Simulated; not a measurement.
# Co4N8C4, a composed functional: a self-consistent calculation at fixed positions

Program: an electronic-structure code (development build), plane waves with its own PAW datasets. The cell is a slab in vacuum. It was generated, and needn't be a real material.

## Input

Lengths are in Å, energies in eV and positions fractional. Keys for the starting density, mixing and convergence are left out.

```yaml
crystal:
  lattice:
    - [3.220636, 0.0, 0.0]
    - [1.567243, -9.84105, 0.0]
    - [0.0, 0.0, 21.61843467]
  atoms:
    - { symbol: Co, position: [0.188622, 0.527072, 0.42062374] }
    - { symbol: Co, position: [0.653922, 0.617668, 0.53761965] }
    - { symbol: Co, position: [0.42173, 0.069065, 0.48143529] }
    - { symbol: Co, position: [0.869164, 0.161278, 0.60681705] }
    - { symbol: "N", position: [0.748671, 0.392523, 0.39318295] }
    - { symbol: "N", position: [0.205317, 0.477277, 0.51252281] }
    - { symbol: "N", position: [0.506708, 0.914999, 0.41741205] }
    - { symbol: "N", position: [0.961817, 0.990413, 0.53415103] }
    - { symbol: "N", position: [0.842546, 0.147672, 0.41910892] }
    - { symbol: "N", position: [0.337454, 0.234789, 0.55146102] }
    - { symbol: "N", position: [0.638465, 0.670392, 0.44689728] }
    - { symbol: "N", position: [0.089253, 0.743479, 0.56896095] }
    - { symbol: C, position: [0.801517, 0.264089, 0.41529352] }
    - { symbol: C, position: [0.231034, 0.34728, 0.52841966] }
    - { symbol: C, position: [0.55822, 0.782203, 0.42807248] }
    - { symbol: C, position: [0.994657, 0.879037, 0.55919586] }
kpoints:
  mp_grid: { grid: [6, 2, 1], shift: [0.0, 0.0, 0.0] }
magnetization:
  spin_polarized: false
scf:
  occupations: { method: fermi_dirac, width: 0.0105 }
  lower_state_search: "off"
hamiltonian:
  pseudopotentials: { kind: paw }
  xc: { exchange: { rpw86: 0.22, b88: 0.78 }, correlation: pbesol }
efield:
  axis: 3
  dipole_correction: true
basis:
  ecutwfc: 420
```

## Result

- Free energy: -24665.3440 eV per cell, -1541.5840 eV per atom (its zero depends on the PAW datasets)
- Energy extrapolated to zero smearing: -24665.3421 eV per cell
- Valence electrons: 124
- k-points at the start of the run: 8
- Spin: not polarised

Electrons near each atom are the smooth valence density's integral over a sphere (radii in Å: Co 1.39, N 1.02, C 1.06). The spheres may overlap, only waves up to 11 Å⁻¹ are summed, and the values aren't ionic charges.

| Atom | Electrons |
|---|---|
| Co 1 | 16.40 |
| Co 2 | 16.47 |
| Co 3 | 16.50 |
| Co 4 | 16.16 |
| N 5 | 4.98 |
| N 6 | 5.10 |
| N 7 | 4.96 |
| N 8 | 5.29 |
| N 9 | 5.39 |
| N 10 | 5.30 |
| N 11 | 5.43 |
| N 12 | 4.99 |
| C 13 | 5.14 |
| C 14 | 4.92 |
| C 15 | 5.11 |
| C 16 | 4.85 |

Long-wave Fourier components of the smooth valence density, as the integral over the cell of the density times exp(-iG·r), in electrons:

| h k l | d, Å | Re | Im |
|---|---|---|---|
| 0 0 1 | 21.618 | -112 | -1.73 |
| 0 0 2 | 10.809 | 80.1 | 3.18 |
| 0 1 0 | 9.841 | -2.37 | -8.06 |
| 0 1 1 | 8.957 | 6.43 | 14.4 |
| 0 1 -1 | 8.957 | -1.79 | -3.99 |
| 0 1 2 | 7.277 | -7.61 | -12.1 |
| 0 1 -2 | 7.277 | 3.75 | 15.5 |
| 0 0 3 | 7.206 | -39.6 | -3.80 |
| 0 1 3 | 5.814 | 4.19 | 2.84 |
| 0 1 -3 | 5.814 | -2.79 | -19.9 |
| 0 0 4 | 5.405 | 3.30 | 2.87 |
| 0 2 0 | 4.920 | 11.1 | -35.9 |
| 0 2 1 | 4.798 | -2.80 | 21.7 |
| 0 2 -1 | 4.798 | -20.5 | 44.2 |

This state isn't known to be the ground state. Spin polarisation was switched off, and a magnetic state may lie much lower.
